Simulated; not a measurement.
# CaCrO3, PBE with spin-orbit coupling: a self-consistent calculation at fixed positions

Program: an electronic-structure code (development build), plane waves with its own PAW datasets. The cell is a known structure type with other elements put in, at an estimated volume. It was generated, and needn't be a real material.

## Input

Lengths are in Å, energies in eV and positions fractional. Keys for the starting density, mixing and convergence are left out.

```yaml
crystal:
  lattice:
    - [3.703779, 0.0, 0.0]
    - [0.0, 3.703779, 0.0]
    - [0.0, 0.0, 3.703779]
  atoms:
    - { symbol: Ca, position: [0.0, 0.0, 0.0] }
    - { symbol: Cr, position: [0.5, 0.5, 0.5], spin: 3, spin_axis: [0.0, 0.0, 1.0] }
    - { symbol: O, position: [0.5, 0.5, 0.0] }
    - { symbol: O, position: [0.0, 0.5, 0.5] }
    - { symbol: O, position: [0.5, 0.0, 0.5] }
kpoints:
  mp_grid: { grid: [5, 5, 5], shift: [0.5, 0.5, 0.5] }
magnetization:
  noncollinear: true
  spin_orbit: true
scf:
  occupations: { method: fermi_dirac, width: 0.041 }
hamiltonian:
  pseudopotentials: { kind: paw_fr }
  xc: pbe
basis:
  ecutwfc: 420
```

## Result

- Free energy: -6901.2802 eV per cell, -1380.2560 eV per atom (its zero depends on the PAW datasets)
- Energy extrapolated to zero smearing: -6901.2737 eV per cell
- Valence electrons: 42
- k-points at the start of the run: 18
- Spin: spinor wavefunctions
- Total spin moment of the cell: about (0.0, 0.0, 2.0) μB

Electrons near each atom are the smooth valence density's integral over a sphere (radii in Å: Ca 1.40, Cr 1.40, O 0.95). The spheres may overlap, only waves up to 11 Å⁻¹ are summed, and the values aren't ionic charges. The spin moments are the program's own, under a smooth weight round each atom that overlaps its neighbours', so an atom can show some of a neighbour's spin and they needn't add up to the total.

| Atom | Electrons | Spin moment (x, y, z), μB |
|---|---|---|
| Ca 1 | 8.47 | 0.00, 0.00, 0.01 |
| Cr 2 | 15.40 | 0.00, 0.00, 1.68 |
| O 3 | 5.79 | 0.00, 0.00, 0.29 |
| O 4 | 5.79 | 0.00, 0.00, 0.29 |
| O 5 | 5.79 | 0.00, 0.00, 0.29 |

Long-wave Fourier components of the smooth valence density, as the integral over the cell of the density times exp(-iG·r), in electrons:

| h k l | d, Å | Re | Im |
|---|---|---|---|
| 0 0 1 | 3.704 | -8.83 | 0.00 |
| 0 1 0 | 3.704 | -8.83 | 0.00 |
| 1 0 0 | 3.704 | -8.83 | 0.00 |
| 0 1 1 | 2.619 | 9.25 | 0.00 |
| 0 1 -1 | 2.619 | 9.25 | 0.00 |
| 1 0 1 | 2.619 | 9.25 | 0.00 |
| 1 0 -1 | 2.619 | 9.25 | 0.00 |
| 1 1 0 | 2.619 | 9.25 | 0.00 |
| 1 -1 0 | 2.619 | 9.25 | 0.00 |
| 1 1 1 | 2.138 | 6.86 | 0.00 |
| 1 1 -1 | 2.138 | 6.86 | 0.00 |
| 1 -1 1 | 2.138 | 6.86 | 0.00 |
| 1 -1 -1 | 2.138 | 6.86 | 0.00 |
| 0 0 2 | 1.852 | 17.3 | 0.00 |

This state isn't known to be the ground state.
